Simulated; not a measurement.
# Ga4CaBaO8, PBE: a self-consistent calculation at fixed positions

Program: an electronic-structure code (development build), plane waves with its own PAW datasets. The cell is a slab in vacuum. It was generated, and needn't be a real material.

## Input

Lengths are in Å, energies in eV and positions fractional. Keys for the starting density, mixing and convergence are left out.

```yaml
crystal:
  lattice:
    - [7.045869, 0.0, 0.0]
    - [-2.101359, -6.403885, 0.0]
    - [0.0, 0.0, 20.31554649]
  atoms:
    - { symbol: Ga, position: [0.348195, 0.259823, 0.497721] }
    - { symbol: Ga, position: [0.493085, 0.910484, 0.42039666] }
    - { symbol: Ga, position: [0.765473, 0.665955, 0.4973218] }
    - { symbol: Ga, position: [0.093385, 0.506186, 0.42482036] }
    - { symbol: Ca, position: [0.325397, 0.716686, 0.57101147] }
    - { symbol: Ba, position: [0.811008, 0.228577, 0.58160121] }
    - { symbol: O, position: [0.421915, 0.161887, 0.41839879] }
    - { symbol: O, position: [0.357872, 0.074998, 0.56785035] }
    - { symbol: O, position: [0.837483, 0.574502, 0.41868491] }
    - { symbol: O, position: [0.945651, 0.670292, 0.5661336] }
    - { symbol: O, position: [0.274787, 0.744393, 0.44793338] }
    - { symbol: O, position: [0.539599, 0.491736, 0.52503156] }
    - { symbol: O, position: [0.093433, 0.304651, 0.4866171] }
    - { symbol: O, position: [0.722594, 0.930702, 0.48867433] }
kpoints:
  mp_grid: { grid: [3, 3, 1], shift: [0.5, 0.5, 0.0] }
magnetization:
  spin_polarized: false
scf:
  occupations: { method: fermi_dirac }
  lower_state_search: "off"
hamiltonian:
  pseudopotentials: { kind: paw }
  xc: pbe
efield:
  axis: 3
  dipole_correction: true
basis:
  ecutwfc: 420
```

## Result

- Free energy: -27439.1781 eV per cell, -1959.9413 eV per atom (its zero depends on the PAW datasets)
- Energy extrapolated to zero smearing: -27439.1688 eV per cell
- Valence electrons: 120
- k-points at the start of the run: 5
- Spin: not polarised

Electrons near each atom are the smooth valence density's integral over a sphere (radii in Å: Ga 1.40, Ca 1.40, Ba 1.40, O 0.95). The spheres may overlap, only waves up to 11 Å⁻¹ are summed, and the values aren't ionic charges.

| Atom | Electrons |
|---|---|
| Ga 1 | 13.08 |
| Ga 2 | 12.74 |
| Ga 3 | 13.41 |
| Ga 4 | 12.69 |
| Ca 5 | 8.34 |
| Ba 6 | 7.31 |
| O 7 | 5.61 |
| O 8 | 5.57 |
| O 9 | 5.59 |
| O 10 | 5.56 |
| O 11 | 5.80 |
| O 12 | 5.79 |
| O 13 | 5.65 |
| O 14 | 5.58 |

Long-wave Fourier components of the smooth valence density, as the integral over the cell of the density times exp(-iG·r), in electrons:

| h k l | d, Å | Re | Im |
|---|---|---|---|
| 0 0 1 | 20.316 | -111 | -6.43 |
| 0 0 2 | 10.158 | 85.6 | 11.3 |
| 0 0 3 | 6.772 | -52.2 | -13.5 |
| 1 0 0 | 6.695 | -11.4 | -7.35 |
| 0 1 0 | 6.404 | -11.3 | 8.36 |
| 1 0 1 | 6.358 | 7.85 | 8.33 |
| 1 0 -1 | 6.358 | 13.7 | 4.77 |
| 0 1 1 | 6.108 | 13.6 | -6.11 |
| 0 1 -1 | 6.108 | 8.44 | -8.99 |
| 1 0 2 | 5.590 | -4.01 | -6.79 |
| 1 0 -2 | 5.590 | -13.9 | -1.57 |
| 1 -1 0 | 5.577 | -12.7 | -5.91 |
| 0 1 2 | 5.417 | -14.4 | 2.83 |
| 0 1 -2 | 5.417 | -5.94 | 7.52 |

This state isn't known to be the ground state.
